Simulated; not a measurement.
# Gd2As4Cr2, PBE: a self-consistent calculation at fixed positions

Program: an electronic-structure code (development build), plane waves with its own PAW datasets. The cell is a known structure type with other elements put in, at an estimated volume. It was generated, and needn't be a real material.

## Input

Lengths are in Å, energies in eV and positions fractional. Keys for the starting density, mixing and convergence are left out.

```yaml
crystal:
  lattice:
    - [3.96875431, 0.0, 0.0]
    - [0.0, 3.96875431, 0.0]
    - [0.0, 0.0, 10.06513177]
  atoms:
    - { symbol: Gd, position: [0.25, 0.25, 0.23673], spin: 7.0 }
    - { symbol: Gd, position: [0.75, 0.75, 0.76327], spin: -7.0 }
    - { symbol: As, position: [0.75, 0.25, 0.0] }
    - { symbol: As, position: [0.25, 0.75, 0.0] }
    - { symbol: As, position: [0.75, 0.75, 0.33681] }
    - { symbol: As, position: [0.25, 0.25, 0.66319] }
    - { symbol: Cr, position: [0.75, 0.25, 0.5], spin: 3.0 }
    - { symbol: Cr, position: [0.25, 0.75, 0.5], spin: -3.0 }
kpoints:
  mp_grid: { grid: [5, 5, 2], shift: [0.0, 0.0, 0.5] }
magnetization:
  spin_polarized: true
scf:
  occupations: { method: fermi_dirac }
hamiltonian:
  pseudopotentials: { kind: paw }
  xc: pbe
basis:
  ecutwfc: 420
```

## Result

- Free energy: -44850.6472 eV per cell, -5606.3309 eV per atom (its zero depends on the PAW datasets)
- Energy extrapolated to zero smearing: -44850.5741 eV per cell
- Valence electrons: 124
- k-points at the start of the run: 9
- Spin: collinear
- Total spin moment of the cell: about 0.0 μB

Electrons near each atom are the smooth valence density's integral over a sphere (radii in Å: Gd 1.40, As 1.40, Cr 1.40). The spheres may overlap, only waves up to 11 Å⁻¹ are summed, and the values aren't ionic charges. The spin moments are the program's own, from other spheres that don't overlap.

| Atom | Electrons | Spin moment, μB |
|---|---|---|
| Gd 1 | 15.74 | 6.93 |
| Gd 2 | 15.74 | -6.93 |
| As 3 | 13.96 | -0.01 |
| As 4 | 13.96 | 0.01 |
| As 5 | 14.33 | -0.02 |
| As 6 | 14.33 | 0.02 |
| Cr 7 | 13.35 | 2.74 |
| Cr 8 | 13.35 | -2.74 |

Long-wave Fourier components of the smooth valence density, as its integral over the cell times exp(-iG·r), in electrons:

| h k l | d, Å | Re | Im |
|---|---|---|---|
| 0 0 1 | 10.065 | -10.2 | 0.00 |
| 0 0 2 | 5.033 | 9.38 | 0.00 |
| 0 1 1 | 3.692 | -4.80 | 0.00 |
| 0 1 -1 | 3.692 | 4.80 | 0.00 |
| 1 0 1 | 3.692 | -4.80 | 0.00 |
| 1 0 -1 | 3.692 | 4.80 | 0.00 |
| 0 0 3 | 3.355 | 17.2 | 0.00 |
| 0 1 2 | 3.116 | -21.8 | 0.00 |
| 0 1 -2 | 3.116 | 21.8 | 0.00 |
| 1 0 2 | 3.116 | -21.8 | 0.00 |
| 1 0 -2 | 3.116 | 21.8 | 0.00 |
| 1 1 0 | 2.806 | -1.75 | 0.00 |
| 1 -1 0 | 2.806 | 1.75 | 0.00 |
| 1 1 1 | 2.703 | 9.46 | 0.00 |

This state isn't known to be the ground state.
